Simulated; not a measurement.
# Br4Cd2I2Pt, a composed functional: a self-consistent calculation at fixed positions

Program: an electronic-structure code (development build), plane waves with its own PAW datasets. The cell is a known structure type with other elements put in, at an estimated volume. It was generated, and needn't be a real material.

## Input

Lengths are in Å, energies in eV and positions fractional. Keys for the starting density, mixing and convergence are left out.

```yaml
crystal:
  lattice:
    - [-3.988432, 3.988432, 4.27915]
    - [3.988432, -3.988432, 4.27915]
    - [3.988432, 3.988432, -4.27915]
  atoms:
    - { symbol: Br, position: [0.2043, 0.2043, 0.4086] }
    - { symbol: Br, position: [0.2043, 0.7957, 0.0] }
    - { symbol: Br, position: [0.7957, 0.7957, 0.5914] }
    - { symbol: Br, position: [0.7957, 0.2043, 0.0] }
    - { symbol: Cd, position: [0.25, 0.75, 0.5] }
    - { symbol: Cd, position: [0.75, 0.25, 0.5] }
    - { symbol: I, position: [0.3473, 0.3473, 0.0] }
    - { symbol: I, position: [0.6527, 0.6527, 0.0] }
    - { symbol: Pt, position: [0.0, 0.0, 0.0] }
kpoints:
  mp_grid: { grid: [2, 2, 2], shift: [0, 0, 0] }
magnetization:
  spin_polarized: false
scf:
  occupations: { method: fermi_dirac }
hamiltonian:
  pseudopotentials: { kind: paw }
  xc: { exchange: pbe, correlation: pbe, exx: { coeff: 0.335 } }
basis:
  ecutwfc: 420
```

## Result

The hybrid ran on the mesh above. Its free energy and density were then corrected to a 3×3×3 mesh, by adding the change that a PBE run showed between the two meshes.

- Free energy: -55217.2913 eV per cell, -6135.2546 eV per atom (its zero depends on the PAW datasets)
- Valence electrons: 120
- k-points at the start of the run: 4
- Spin: not polarised

Electrons near each atom are the smooth valence density's integral over a sphere (radii in Å: Br 1.40, Cd 1.40, I 1.40, Pt 1.40). The spheres may overlap, only waves up to 11 Å⁻¹ are summed, and the values aren't ionic charges.

| Atom | Electrons |
|---|---|
| Br 1 | 6.24 |
| Br 2 | 6.24 |
| Br 3 | 6.24 |
| Br 4 | 6.24 |
| Cd 5 | 18.38 |
| Cd 6 | 18.38 |
| I 7 | 15.09 |
| I 8 | 15.09 |
| Pt 9 | 17.51 |

Long-wave Fourier components of the smooth valence density, as its integral over the cell times exp(-iG·r), in electrons:

| h k l | d, Å | Re | Im |
|---|---|---|---|
| 0 1 0 | 5.835 | 5.16 | 0.00 |
| 0 1 -1 | 5.835 | 5.16 | 0.00 |
| 1 0 0 | 5.835 | 5.16 | 0.00 |
| 1 0 -1 | 5.835 | 5.16 | 0.00 |
| 0 0 1 | 5.641 | 10.8 | 0.00 |
| 1 -1 0 | 5.641 | 10.8 | 0.00 |
| 1 1 -1 | 4.279 | -9.09 | 0.00 |
| 1 -1 1 | 3.988 | 54.7 | 0.00 |
| 1 -1 -1 | 3.988 | 54.7 | 0.00 |
| 0 2 -1 | 3.409 | 34.4 | 0.00 |
| 1 1 0 | 3.409 | 34.4 | 0.00 |
| 1 1 -2 | 3.409 | 34.4 | 0.00 |
| 2 0 -1 | 3.409 | 34.4 | 0.00 |
| 0 1 1 | 3.293 | -3.94 | 0.00 |

This state isn't known to be the ground state.
